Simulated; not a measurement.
# Tl4Zr2Se6, PBE: a self-consistent calculation at fixed positions

Program: an electronic-structure code (development build), plane waves with its own PAW datasets. The cell is a known structure type with other elements put in, at an estimated volume. It was generated, and needn't be a real material.

## Input

Lengths are in Å, energies in eV and positions fractional. Keys for the starting density, mixing and convergence are left out.

```yaml
crystal:
  lattice:
    - [8.295959, 0.0, 0.0]
    - [0.0, 3.945871, 0.0]
    - [-1.401161, 0.0, 10.67741]
  atoms:
    - { symbol: Tl, position: [0.06374, 0.25, 0.66029] }
    - { symbol: Tl, position: [0.93626, 0.75, 0.33971] }
    - { symbol: Tl, position: [0.75009, 0.25, 0.00227] }
    - { symbol: Tl, position: [0.24991, 0.75, 0.99773] }
    - { symbol: Zr, position: [0.41111, 0.25, 0.33548] }
    - { symbol: Zr, position: [0.58889, 0.75, 0.66452] }
    - { symbol: Se, position: [0.1362, 0.25, 0.1927] }
    - { symbol: Se, position: [0.8638, 0.75, 0.8073] }
    - { symbol: Se, position: [0.4565, 0.25, 0.7868] }
    - { symbol: Se, position: [0.5435, 0.75, 0.2132] }
    - { symbol: Se, position: [0.6888, 0.25, 0.51506] }
    - { symbol: Se, position: [0.3112, 0.75, 0.48494] }
kpoints:
  mp_grid: { grid: [3, 5, 2], shift: [0.0, 0.5, 0.0] }
magnetization:
  spin_polarized: false
scf:
  occupations: { method: fermi_dirac }
  lower_state_search: "off"
hamiltonian:
  pseudopotentials: { kind: paw }
  xc: pbe
basis:
  ecutwfc: 420
```

## Result

- Free energy: -86969.6033 eV per cell, -7247.4669 eV per atom (its zero depends on the PAW datasets)
- Energy extrapolated to zero smearing: -86969.6014 eV per cell
- Valence electrons: 172
- k-points at the start of the run: 12
- Spin: not polarised

Electrons near each atom are the smooth valence density's integral over a sphere (radii in Å: Tl 1.40, Zr 1.40, Se 1.40). The spheres may overlap, only waves up to 11 Å⁻¹ are summed, and the values aren't ionic charges.

| Atom | Electrons |
|---|---|
| Tl 1 | 11.14 |
| Tl 2 | 11.14 |
| Tl 3 | 11.16 |
| Tl 4 | 11.16 |
| Zr 5 | 9.94 |
| Zr 6 | 9.94 |
| Se 7 | 15.04 |
| Se 8 | 15.04 |
| Se 9 | 15.07 |
| Se 10 | 15.07 |
| Se 11 | 15.12 |
| Se 12 | 15.12 |

Long-wave Fourier components of the smooth valence density, as its integral over the cell times exp(-iG·r), in electrons:

| h k l | d, Å | Re | Im |
|---|---|---|---|
| 0 0 1 | 10.677 | -12.8 | 0.00 |
| 1 0 0 | 8.225 | -17.1 | 0.00 |
| 1 0 -1 | 6.969 | 26.4 | 0.00 |
| 1 0 1 | 6.141 | -7.96 | 0.00 |
| 0 0 2 | 5.339 | -15.7 | 0.00 |
| 1 0 -2 | 4.771 | 3.11 | 0.00 |
| 1 0 2 | 4.234 | -4.55 | 0.00 |
| 2 0 0 | 4.113 | 1.15 | 0.00 |
| 2 0 -1 | 4.017 | 6.70 | 0.00 |
| 0 1 1 | 3.701 | 4.81 | 0.00 |
| 0 1 -1 | 3.701 | -4.81 | 0.00 |
| 2 0 1 | 3.681 | -17.3 | 0.00 |
| 0 0 3 | 3.559 | -13.7 | 0.00 |
| 1 1 0 | 3.558 | 0.20 | 0.00 |

This state isn't known to be the ground state.
